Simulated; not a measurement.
# Ag2Cd4Si2S8, r2SCAN: a self-consistent calculation at fixed positions

Program: an electronic-structure code (development build), plane waves with its own PAW datasets. The cell is a known structure type with other elements put in, at an estimated volume. It was generated, and needn't be a real material.

## Input

Lengths are in Å, energies in eV and positions fractional. Keys for the starting density, mixing and convergence are left out.

```yaml
crystal:
  lattice:
    - [7.999918, 0.0, 0.0]
    - [0.0, 6.820398, 0.0]
    - [0.0, 0.0, 6.488194]
  atoms:
    - { symbol: Ag, position: [0.0, 0.33896, 0.50805] }
    - { symbol: Ag, position: [0.5, 0.66104, 0.00805] }
    - { symbol: Cd, position: [0.25226, 0.82638, 0.51089] }
    - { symbol: Cd, position: [0.24774, 0.17362, 0.01089] }
    - { symbol: Cd, position: [0.74774, 0.82638, 0.51089] }
    - { symbol: Cd, position: [0.75226, 0.17362, 0.01089] }
    - { symbol: Si, position: [0.5, 0.32571, 0.50781] }
    - { symbol: Si, position: [0.0, 0.67429, 0.00781] }
    - { symbol: S, position: [0.26431, 0.1725, 0.3949] }
    - { symbol: S, position: [0.23569, 0.8275, 0.8949] }
    - { symbol: S, position: [0.73569, 0.1725, 0.3949] }
    - { symbol: S, position: [0.76431, 0.8275, 0.8949] }
    - { symbol: S, position: [0.0, 0.6778, 0.3619] }
    - { symbol: S, position: [0.5, 0.3222, 0.8619] }
    - { symbol: S, position: [0.5, 0.6394, 0.3949] }
    - { symbol: S, position: [0.0, 0.3606, 0.8949] }
kpoints:
  mp_grid: { grid: [3, 3, 3], shift: [0.0, 0.0, 0.0] }
magnetization:
  spin_polarized: false
scf:
  occupations: { method: fermi_dirac }
  lower_state_search: "off"
hamiltonian:
  pseudopotentials: { kind: paw }
  xc: r2scan
basis:
  ecutwfc: 500
```

## Result

- Free energy: -56812.1079 eV per cell, -3550.7567 eV per atom (its zero depends on the PAW datasets)
- Energy extrapolated to zero smearing: -56812.0172 eV per cell
- Valence electrons: 174
- k-points at the start of the run: 8
- Spin: not polarised

Electrons near each atom are the smooth valence density's integral over a sphere (radii in Å: Ag 1.40, Cd 1.40, Si 1.40, S 1.32). The spheres may overlap, only waves up to 11 Å⁻¹ are summed, and the values aren't ionic charges.

| Atom | Electrons |
|---|---|
| Ag 1 | 18.13 |
| Ag 2 | 18.13 |
| Cd 3 | 18.85 |
| Cd 4 | 18.85 |
| Cd 5 | 18.85 |
| Cd 6 | 18.85 |
| Si 7 | 3.46 |
| Si 8 | 3.46 |
| S 9 | 5.47 |
| S 10 | 5.47 |
| S 11 | 5.47 |
| S 12 | 5.47 |
| S 13 | 5.49 |
| S 14 | 5.49 |
| S 15 | 5.49 |
| S 16 | 5.49 |

Long-wave Fourier components of the smooth valence density, as its integral over the cell times exp(-iG·r), in electrons:

| h k l | d, Å | Re | Im |
|---|---|---|---|
| 0 1 0 | 6.820 | 11.0 | 0.00 |
| 1 1 0 | 5.190 | 0.00 | -21.6 |
| 1 -1 0 | 5.190 | 0.00 | 21.6 |
| 1 0 1 | 5.039 | -24.1 | 0.97 |
| 1 0 -1 | 5.039 | -24.1 | -0.97 |
| 0 1 1 | 4.701 | -1.87 | -26.2 |
| 0 1 -1 | 4.701 | 1.87 | -26.2 |
| 1 1 1 | 4.053 | 13.4 | -0.76 |
| 1 1 -1 | 4.053 | 13.4 | 0.76 |
| 1 -1 1 | 4.053 | 13.4 | -0.76 |
| 1 -1 -1 | 4.053 | 13.4 | 0.76 |
| 2 0 0 | 4.000 | -28.9 | 0.00 |
| 2 1 0 | 3.450 | -55.9 | 0.00 |
| 2 -1 0 | 3.450 | -55.9 | 0.00 |

This state isn't known to be the ground state.
